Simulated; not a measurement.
# KV3Cu, PBE: a self-consistent calculation at fixed positions

Program: an electronic-structure code (development build), plane waves with its own PAW datasets. The cell is a slab in vacuum. It was generated, and needn't be a real material.

## Input

Lengths are in Å, energies in eV and positions fractional. Keys for the starting density, mixing and convergence are left out.

```yaml
crystal:
  lattice:
    - [4.511117, 0.0, 0.0]
    - [-0.095166, 4.331726, 0.0]
    - [0.0, 0.0, 12.804314]
  atoms:
    - { symbol: K, position: [0.966778, 0.980319, 0.267396] }
    - { symbol: V, position: [0.994241, 0.486973, 0.085228] }
    - { symbol: V, position: [0.502857, 0.985325, 0.095938] }
    - { symbol: V, position: [0.500454, 0.445925, 0.266236] }
    - { symbol: Cu, position: [0.480202, 0.485746, 0.089631] }
kpoints:
  mp_grid: { grid: [4, 4, 1], shift: [0.0, 0.5, 0.0] }
magnetization:
  spin_polarized: false
scf:
  occupations: { method: fermi_dirac }
  lower_state_search: "off"
hamiltonian:
  pseudopotentials: { kind: paw }
  xc: pbe
basis:
  ecutwfc: 420
```

## Result

- Free energy: -16888.8761 eV per cell, -3377.7752 eV per atom (its zero depends on the PAW datasets)
- Energy extrapolated to zero smearing: -16888.6741 eV per cell
- Valence electrons: 67
- k-points at the start of the run: 8
- Spin: not polarised

Electrons near each atom are the smooth valence density's integral over a sphere (radii in Å: K 1.40, V 1.40, Cu 1.40). The spheres may overlap, only waves up to 11 Å⁻¹ are summed, and the values aren't ionic charges.

| Atom | Electrons |
|---|---|
| K 1 | 8.00 |
| V 2 | 12.00 |
| V 3 | 12.18 |
| V 4 | 11.87 |
| Cu 5 | 19.48 |

Long-wave Fourier components of the smooth valence density, as its integral over the cell times exp(-iG·r), in electrons:

| h k l | d, Å | Re | Im |
|---|---|---|---|
| 0 0 1 | 12.804 | 34.9 | -44.6 |
| 0 0 2 | 6.402 | -1.67 | -33.2 |
| 1 0 0 | 4.510 | -20.5 | -0.12 |
| 0 1 0 | 4.332 | -19.6 | -3.96 |
| 0 0 3 | 4.268 | 0.04 | -20.3 |
| 1 0 1 | 4.254 | -12.7 | 11.7 |
| 1 0 -1 | 4.254 | -13.8 | -14.5 |
| 0 1 1 | 4.103 | -17.1 | 10.2 |
| 0 1 -1 | 4.103 | -10.7 | -12.1 |
| 1 0 2 | 3.687 | -3.53 | 12.3 |
| 1 0 -2 | 3.687 | -0.40 | -15.9 |
| 0 1 2 | 3.588 | -5.56 | 14.8 |
| 0 1 -2 | 3.588 | -4.11 | -11.4 |
| 0 0 4 | 3.201 | -7.75 | -30.2 |

This state isn't known to be the ground state.
